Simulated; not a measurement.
# NdCo5, PBE: a self-consistent calculation at fixed positions

Program: an electronic-structure code (development build), plane waves with its own PAW datasets. The cell is strained, with displaced atoms. It was generated, and needn't be a real material.

## Input

Lengths are in Å, energies in eV and positions fractional. Keys for the starting density, mixing and convergence are left out.

```yaml
crystal:
  lattice:
    - [2.546145, 4.356883, 0.043546]
    - [-2.494752, 4.327211, 0.106869]
    - [-0.050019, 0.068596, 3.944571]
  atoms:
    - { symbol: Nd, position: [0.033026, 0.985719, 0.974419] }
    - { symbol: Co, position: [0.483613, 0.519392, 0.497331] }
    - { symbol: Co, position: [0.515115, 0.015806, 0.49611] }
    - { symbol: Co, position: [0.010784, 0.487324, 0.517504] }
    - { symbol: Co, position: [0.344147, 0.350648, 0.016915] }
    - { symbol: Co, position: [0.664778, 0.670802, 0.008984] }
kpoints:
  mp_grid: { grid: [4, 4, 5], shift: [0.0, 0.5, 0.5] }
magnetization:
  spin_polarized: false
scf:
  occupations: { method: fermi_dirac }
  lower_state_search: "off"
hamiltonian:
  pseudopotentials: { kind: paw }
  xc: pbe
basis:
  ecutwfc: 420
```

## Result

- Free energy: -32960.1519 eV per cell, -5493.3587 eV per atom (its zero depends on the PAW datasets)
- Energy extrapolated to zero smearing: -32959.7906 eV per cell
- Valence electrons: 99
- k-points at the start of the run: 40
- Spin: not polarised

Electrons near each atom are the smooth valence density's integral over a sphere (radii in Å: Nd 1.40, Co 1.39). The spheres may overlap, only waves up to 11 Å⁻¹ are summed, and the values aren't ionic charges.

| Atom | Electrons |
|---|---|
| Nd 1 | 11.61 |
| Co 2 | 16.91 |
| Co 3 | 16.84 |
| Co 4 | 16.84 |
| Co 5 | 16.91 |
| Co 6 | 16.84 |

Long-wave Fourier components of the smooth valence density, as its integral over the cell times exp(-iG·r), in electrons:

| h k l | d, Å | Re | Im |
|---|---|---|---|
| 1 0 0 | 4.382 | -20.9 | -2.65 |
| 1 1 0 | 4.340 | -17.4 | 2.45 |
| 0 1 0 | 4.335 | -20.7 | 1.08 |
| 0 0 1 | 3.942 | -5.50 | 0.07 |
| 0 1 1 | 2.975 | 4.94 | 2.94 |
| 1 1 1 | 2.970 | 8.72 | -1.26 |
| 1 0 -1 | 2.937 | 5.48 | -3.92 |
| 1 0 1 | 2.924 | 5.07 | 4.03 |
| 1 1 -1 | 2.868 | 6.74 | -2.28 |
| 0 1 -1 | 2.861 | 5.50 | 1.54 |
| 2 1 0 | 2.523 | 15.3 | -7.93 |
| 1 -1 0 | 2.520 | 15.9 | 3.58 |
| 1 2 0 | 2.496 | 16.2 | 2.11 |
| 2 0 0 | 2.191 | 25.0 | -2.28 |

This state isn't known to be the ground state.
